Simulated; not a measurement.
# CoO3Ca2, a composed functional: a self-consistent calculation at fixed positions

Program: an electronic-structure code (development build), plane waves with its own PAW datasets. The cell is strained, with displaced atoms. It was generated, and needn't be a real material.

## Input

Lengths are in Å, energies in eV and positions fractional. Keys for the starting density, mixing and convergence are left out.

```yaml
crystal:
  lattice:
    - [2.396862, 2.245766, -0.010595]
    - [2.400546, -2.249674, 0.000924]
    - [1.545256, 0.025885, -10.643645]
  atoms:
    - { symbol: Co, position: [0.686537, 0.672119, 0.489997], spin: 3.0 }
    - { symbol: O, position: [0.184776, 0.096317, 0.516953] }
    - { symbol: O, position: [0.849211, 0.773516, 0.328165] }
    - { symbol: Ca, position: [0.309, 0.326937, 0.275043] }
    - { symbol: Ca, position: [0.211501, 0.222071, 0.70812] }
    - { symbol: O, position: [0.675444, 0.735723, 0.659647] }
kpoints:
  mp_grid: { grid: [3, 3, 1], shift: [0, 0, 0] }
magnetization:
  spin_polarized: true
scf:
  occupations: { method: fermi_dirac }
hamiltonian:
  pseudopotentials: { kind: paw }
  xc:
    exchange: hjs_pbesol
    correlation: pbesol
    exx: { coeff: 0.184, omega: 0.164 }
basis:
  ecutwfc: 420
```

## Result

The hybrid ran on the mesh above. Its free energy and density were then corrected to a 6×6×2 mesh, by adding the change that a PBEsol run showed between the two meshes.

- Free energy: -10386.5461 eV per cell, -1731.0910 eV per atom (its zero depends on the PAW datasets)
- Valence electrons: 55
- k-points at the start of the run: 5
- Spin: collinear
- Total spin moment of the cell: about 2.9 μB

Electrons near each atom are the smooth valence density's integral over a sphere (radii in Å: Co 1.39, O 0.95, Ca 1.40). The spheres may overlap, only waves up to 11 Å⁻¹ are summed, and the values aren't ionic charges. The spin moments are the program's own, from other spheres that don't overlap.

| Atom | Electrons | Spin moment, μB |
|---|---|---|
| Co 1 | 17.02 | 2.46 |
| O 2 | 5.61 | 0.26 |
| O 3 | 5.76 | 0.08 |
| Ca 4 | 8.62 | -0.01 |
| Ca 5 | 8.76 | 0.00 |
| O 6 | 5.72 | 0.09 |

Long-wave Fourier components of the smooth valence density, as its integral over the cell times exp(-iG·r), in electrons:

| h k l | d, Å | Re | Im |
|---|---|---|---|
| 0 0 1 | 10.640 | -32.3 | -0.80 |
| 0 0 2 | 5.320 | 0.62 | -1.32 |
| 0 0 3 | 3.547 | -0.15 | 1.32 |
| 0 1 0 | 3.268 | -3.61 | 7.00 |
| 1 0 0 | 3.260 | -3.21 | 4.24 |
| 0 1 1 | 3.212 | 3.82 | -7.44 |
| 1 0 1 | 3.212 | 4.07 | -9.40 |
| 0 1 -1 | 3.042 | 0.59 | -14.0 |
| 1 0 -1 | 3.030 | 1.71 | -8.56 |
| 1 0 2 | 2.918 | -5.59 | 14.6 |
| 0 1 2 | 2.913 | -3.43 | 11.2 |
| 0 1 -2 | 2.672 | 1.79 | 14.2 |
| 0 0 4 | 2.660 | 17.7 | 2.06 |
| 1 0 -2 | 2.659 | -0.15 | 10.6 |

This state isn't known to be the ground state.
